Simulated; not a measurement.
# Cr4P4, r2SCAN: a self-consistent calculation at fixed positions

Program: an electronic-structure code (development build), plane waves with its own PAW datasets. The cell matches entry 9008930 of the Crystallography Open Database, at 0.990 times its volume per atom.

## Input

Lengths are in Å, energies in eV and positions fractional. Keys for the starting density, mixing and convergence are left out.

```yaml
crystal:
  lattice:
    - [5.919689, 0.0, 0.0]
    - [0.0, 5.347652, 0.0]
    - [0.0, 0.0, 3.119297]
  atoms:
    - { symbol: Cr, position: [0.16, 0.0, 0.25] }
    - { symbol: Cr, position: [0.84, 0.0, 0.75] }
    - { symbol: Cr, position: [0.66, 0.5, 0.75] }
    - { symbol: Cr, position: [0.34, 0.5, 0.25] }
    - { symbol: P, position: [0.63, 0.2, 0.25] }
    - { symbol: P, position: [0.37, 0.8, 0.75] }
    - { symbol: P, position: [0.13, 0.3, 0.75] }
    - { symbol: P, position: [0.87, 0.7, 0.25] }
kpoints:
  mp_grid: { grid: [3, 4, 6], shift: [0.5, 0.5, 0.0] }
magnetization:
  spin_polarized: false
scf:
  occupations: { method: fermi_dirac, width: 0.0239 }
  lower_state_search: "off"
hamiltonian:
  pseudopotentials: { kind: paw }
  xc: r2scan
basis:
  ecutwfc: 500
```

## Result

- Free energy: -16568.2750 eV per cell, -2071.0344 eV per atom (its zero depends on the PAW datasets)
- Energy extrapolated to zero smearing: -16568.2695 eV per cell
- Valence electrons: 76
- k-points at the start of the run: 16
- Spin: not polarised

Electrons near each atom are the smooth valence density's integral over a sphere (radii in Å: Cr 1.40, P 1.39). The spheres may overlap, only waves up to 11 Å⁻¹ are summed, and the values aren't ionic charges.

| Atom | Electrons |
|---|---|
| Cr 1 | 14.32 |
| Cr 2 | 14.32 |
| Cr 3 | 14.32 |
| Cr 4 | 14.32 |
| P 5 | 5.18 |
| P 6 | 5.18 |
| P 7 | 5.18 |
| P 8 | 5.18 |

Long-wave Fourier components of the smooth valence density, as its integral over the cell times exp(-iG·r), in electrons:

| h k l | d, Å | Re | Im |
|---|---|---|---|
| 1 1 0 | 3.968 | 21.3 | 0.00 |
| 1 -1 0 | 3.968 | 21.3 | 0.00 |
| 2 0 0 | 2.960 | -16.3 | 0.00 |
| 1 0 1 | 2.760 | -25.8 | 0.00 |
| 1 0 -1 | 2.760 | 25.8 | 0.00 |
| 0 2 0 | 2.674 | 30.2 | 0.00 |
| 2 1 0 | 2.590 | -4.58 | 0.00 |
| 2 -1 0 | 2.590 | 4.58 | 0.00 |
| 1 1 1 | 2.452 | 2.64 | 0.00 |
| 1 1 -1 | 2.452 | -2.64 | 0.00 |
| 1 -1 1 | 2.452 | -2.64 | 0.00 |
| 1 -1 -1 | 2.452 | 2.64 | 0.00 |
| 1 2 0 | 2.437 | 1.64 | 0.00 |
| 1 -2 0 | 2.437 | -1.64 | 0.00 |

This state isn't known to be the ground state.
